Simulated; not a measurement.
# O4IPrBi2, r2SCAN +U: a self-consistent calculation at fixed positions

Program: an electronic-structure code (development build), plane waves with its own PAW datasets. The cell is a slab in vacuum. It was generated, and needn't be a real material.

## Input

Lengths are in Å, energies in eV and positions fractional. Keys for the starting density, mixing and convergence are left out.

```yaml
crystal:
  lattice:
    - [4.06437, 0.0, 0.0]
    - [-0.101218, 9.758472, 0.0]
    - [0.0, 0.0, 19.09074347]
  atoms:
    - { symbol: O, position: [0.05696, 0.847437, 0.55475804] }
    - { symbol: O, position: [0.518929, 0.853835, 0.44703639] }
    - { symbol: O, position: [0.055925, 0.152036, 0.54678258] }
    - { symbol: O, position: [0.501985, 0.144924, 0.45118214] }
    - { symbol: I, position: [0.008778, 0.500137, 0.44524196] }
    - { symbol: Pr, position: [0.997972, 0.999916, 0.44752076] }
    - { symbol: Bi, position: [0.523687, 0.726043, 0.54770541] }
    - { symbol: Bi, position: [0.546635, 0.262254, 0.54924634] }
  symmetry: { detect: false, time_reversal: true }
kpoints:
  mp_grid: { grid: [5, 2, 1], shift: [0.5, 0.0, 0.0] }
magnetization:
  spin_polarized: true
scf:
  occupations: { method: fermi_dirac }
  lower_state_search: "off"
hamiltonian:
  pseudopotentials: { kind: paw }
  xc: r2scan
  hubbard:
    projectors: all-electron-ortho-atomic
    sites: [{ species: Pr, l: f, u_eff: 6.34 }]
efield:
  axis: 3
  dipole_correction: true
basis:
  ecutwfc: 500
```

## Result

- Free energy: -41573.8730 eV per cell, -5196.7341 eV per atom (its zero depends on the PAW datasets)
- Energy extrapolated to zero smearing: -41573.8730 eV per cell
- Valence electrons: 84
- k-points at the start of the run: 6
- Spin: collinear
- Total spin moment of the cell: about 2.0 μB

Electrons near each atom are the smooth valence density's integral over a sphere (radii in Å: O 0.95, I 1.40, Pr 1.40, Bi 1.40). The spheres may overlap, only waves up to 11 Å⁻¹ are summed, and the values aren't ionic charges. The spin moments are the program's own, from other spheres that don't overlap.

| Atom | Electrons | Spin moment, μB |
|---|---|---|
| O 1 | 5.56 | -0.01 |
| O 2 | 5.59 | -0.02 |
| O 3 | 5.60 | -0.01 |
| O 4 | 5.62 | -0.02 |
| I 5 | 15.04 | 0.00 |
| Pr 6 | 10.25 | 1.93 |
| Bi 7 | 12.54 | 0.00 |
| Bi 8 | 12.59 | 0.00 |

Eigenvalues of the Hubbard occupation matrices (spin up; spin down):

- Pr 6 4f: 0.00 0.01 0.01 0.01 0.03 1.00 1.00; 0.00 0.00 0.00 0.01 0.01 0.01 0.02

Long-wave Fourier components of the smooth valence density, as the integral over the cell of the density times exp(-iG·r), in electrons:

| h k l | d, Å | Re | Im |
|---|---|---|---|
| 0 0 1 | 19.091 | -78.5 | -1.01 |
| 0 1 0 | 9.758 | 6.48 | -0.02 |
| 0 0 2 | 9.545 | 63.4 | 1.67 |
| 0 1 1 | 8.689 | -6.14 | 0.97 |
| 0 1 -1 | 8.689 | -6.24 | -0.76 |
| 0 1 2 | 6.824 | 5.23 | -1.87 |
| 0 1 -2 | 6.824 | 5.41 | 1.20 |
| 0 0 3 | 6.364 | -42.0 | -1.76 |
| 0 1 3 | 5.330 | -3.86 | 2.54 |
| 0 1 -3 | 5.330 | -4.09 | -1.27 |
| 0 2 0 | 4.879 | -5.78 | -1.60 |
| 0 0 4 | 4.773 | 18.8 | 1.25 |
| 0 2 1 | 4.727 | 5.96 | -12.2 |
| 0 2 -1 | 4.727 | 5.33 | 15.5 |

This state isn't known to be the ground state. An open f shell has many self-consistent states, and a run often ends in a higher one.
